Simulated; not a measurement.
# Se4Cl4Sn4, r2SCAN: a self-consistent calculation at fixed positions

Program: an electronic-structure code (development build), plane waves with its own PAW datasets. The cell is a known structure type with other elements put in, at an estimated volume, with no exact symmetry. It was generated, and needn't be a real material.

## Input

Lengths are in Å, energies in eV and positions fractional. Keys for the starting density, mixing and convergence are left out.

```yaml
crystal:
  lattice:
    - [6.65386118, -0.00771896, 0.03181351]
    - [-0.00550068, 4.75270091, 0.04891639]
    - [0.0526378, 0.11358932, 10.95827799]
  atoms:
    - { symbol: Se, position: [0.400603, 0.261606, 0.514937] }
    - { symbol: Se, position: [0.089527, 0.738003, 0.009709] }
    - { symbol: Se, position: [0.903327, 0.24229, 0.974871] }
    - { symbol: Se, position: [0.598778, 0.743498, 0.483757] }
    - { symbol: Cl, position: [0.395465, 0.260636, 0.860802] }
    - { symbol: Cl, position: [0.118753, 0.765304, 0.365056] }
    - { symbol: Cl, position: [0.891676, 0.230518, 0.630774] }
    - { symbol: Cl, position: [0.603455, 0.74919, 0.139109] }
    - { symbol: Sn, position: [0.214305, 0.262197, 0.077761] }
    - { symbol: Sn, position: [0.293022, 0.765608, 0.580771] }
    - { symbol: Sn, position: [0.719698, 0.246539, 0.417838] }
    - { symbol: Sn, position: [0.793644, 0.746211, 0.913439] }
kpoints:
  mp_grid: { grid: [3, 4, 2], shift: [0.5, 0.0, 0.0] }
magnetization:
  spin_polarized: false
scf:
  occupations: { method: fermi_dirac, width: 0.0626 }
  lower_state_search: "off"
hamiltonian:
  pseudopotentials: { kind: paw }
  xc: r2scan
basis:
  ecutwfc: 500
```

## Result

- Free energy: -50400.7257 eV per cell, -4200.0605 eV per atom (its zero depends on the PAW datasets)
- Energy extrapolated to zero smearing: -50400.6858 eV per cell
- Valence electrons: 148
- k-points at the start of the run: 14
- Spin: not polarised

Electrons near each atom are the smooth valence density's integral over a sphere (radii in Å: Se 1.40, Cl 1.28, Sn 1.40). The spheres may overlap, only waves up to 11 Å⁻¹ are summed, and the values aren't ionic charges.

| Atom | Electrons |
|---|---|
| Se 1 | 15.30 |
| Se 2 | 15.42 |
| Se 3 | 15.31 |
| Se 4 | 15.35 |
| Cl 5 | 6.17 |
| Cl 6 | 6.17 |
| Cl 7 | 6.18 |
| Cl 8 | 6.15 |
| Sn 9 | 12.26 |
| Sn 10 | 12.36 |
| Sn 11 | 12.28 |
| Sn 12 | 12.38 |

Long-wave Fourier components of the smooth valence density, as its integral over the cell times exp(-iG·r), in electrons:

| h k l | d, Å | Re | Im |
|---|---|---|---|
| 0 0 1 | 10.956 | -0.52 | 1.76 |
| 1 0 0 | 6.654 | 0.57 | 0.23 |
| 1 0 1 | 5.712 | 43.5 | 1.37 |
| 1 0 -1 | 5.663 | 44.1 | -1.27 |
| 0 0 2 | 5.478 | 74.9 | 3.57 |
| 0 1 0 | 4.752 | -0.89 | 0.03 |
| 0 1 1 | 4.393 | -1.28 | 0.53 |
| 0 1 -1 | 4.327 | -2.39 | -0.64 |
| 1 0 2 | 4.249 | -26.0 | 2.10 |
| 1 0 -2 | 4.209 | 28.3 | -3.54 |
| 1 -1 0 | 3.872 | 1.67 | 1.34 |
| 1 1 0 | 3.862 | 1.02 | 0.86 |
| 1 1 1 | 3.669 | -13.4 | 3.55 |
| 1 -1 -1 | 3.663 | 9.16 | -0.25 |

This state isn't known to be the ground state.
